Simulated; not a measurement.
# Ni4S4Tl2, r2SCAN +U: a self-consistent calculation at fixed positions

Program: an electronic-structure code (development build), plane waves with its own PAW datasets. The cell matches entry 1538745 of the Crystallography Open Database, at 1.016 times its volume per atom.

## Input

Lengths are in Å, energies in eV and positions fractional. Keys for the starting density, mixing and convergence are left out.

```yaml
crystal:
  lattice:
    - [0.0, 3.81212645, 0.0]
    - [1.90606322, -1.90606322, 6.41888907]
    - [-3.81212645, 0.0, 12.83777814]
  atoms:
    - { symbol: Ni, position: [0.125, 0.25, 0.625], spin: 2.0 }
    - { symbol: Ni, position: [0.625, 0.25, 0.125], spin: 2.0 }
    - { symbol: Ni, position: [0.375, 0.75, 0.875], spin: 2.0 }
    - { symbol: Ni, position: [0.875, 0.75, 0.375], spin: 2.0 }
    - { symbol: S, position: [0.18, 0.36, 0.18] }
    - { symbol: S, position: [0.68, 0.36, 0.68] }
    - { symbol: S, position: [0.32, 0.64, 0.32] }
    - { symbol: S, position: [0.82, 0.64, 0.82] }
    - { symbol: Tl, position: [0.0, 0.0, 0.0] }
    - { symbol: Tl, position: [0.5, 0.0, 0.5] }
kpoints:
  mp_grid: { grid: [5, 5, 3], shift: [0.0, 0.0, 0.5] }
magnetization:
  spin_polarized: true
scf:
  occupations: { method: gaussian, width: 0.1201 }
  lower_state_search: full
hamiltonian:
  pseudopotentials: { kind: paw }
  xc: r2scan
  hubbard:
    projectors: all-electron-ortho-atomic
    sites: [{ species: Ni, l: d, u_eff: 6.99 }]
basis:
  ecutwfc: 500
```

## Result

- Free energy: -49918.1859 eV per cell, -4991.8186 eV per atom (its zero depends on the PAW datasets)
- Energy extrapolated to zero smearing: -49918.1859 eV per cell
- Valence electrons: 122
- k-points at the start of the run: 38 (the crystal's symmetry wasn't imposed)
- Spin: collinear
- Total spin moment of the cell: about 0.0 μB

Electrons near each atom are the smooth valence density's integral over a sphere (radii in Å: Ni 1.38, S 1.32, Tl 1.40). The spheres may overlap, only waves up to 11 Å⁻¹ are summed, and the values aren't ionic charges. The spin moments are the program's own, from other spheres that don't overlap.

| Atom | Electrons | Spin moment, μB |
|---|---|---|
| Ni 1 | 17.69 | 0.97 |
| Ni 2 | 17.69 | -0.97 |
| Ni 3 | 17.35 | -1.74 |
| Ni 4 | 17.35 | 1.74 |
| S 5 | 5.48 | -0.02 |
| S 6 | 5.48 | 0.02 |
| S 7 | 5.49 | 0.04 |
| S 8 | 5.49 | -0.04 |
| Tl 9 | 11.21 | 0.00 |
| Tl 10 | 11.21 | 0.00 |

Long-wave Fourier components of the smooth valence density, as its integral over the cell times exp(-iG·r), in electrons:

| h k l | d, Å | Re | Im |
|---|---|---|---|
| 0 1 2 | 6.419 | -48.5 | -0.03 |
| 1 0 1 | 3.654 | 7.56 | 0.45 |
| 1 -1 -1 | 3.654 | 7.56 | -0.45 |
| 0 0 2 | 3.654 | 7.50 | -0.54 |
| 0 1 0 | 3.654 | 7.64 | -0.59 |
| 0 2 4 | 3.209 | 59.7 | 0.10 |
| 1 1 3 | 2.846 | 21.6 | -0.42 |
| 1 -2 -3 | 2.846 | 21.6 | 0.41 |
| 0 1 4 | 2.846 | 21.6 | 0.44 |
| 0 2 2 | 2.846 | 21.6 | 0.58 |
| 1 0 -1 | 2.696 | -30.3 | 0.01 |
| 1 -1 1 | 2.696 | -30.3 | -0.03 |
| 1 -1 -3 | 2.485 | 58.6 | 0.00 |
| 1 1 1 | 2.485 | 58.8 | -0.01 |

This state isn't known to be the ground state.
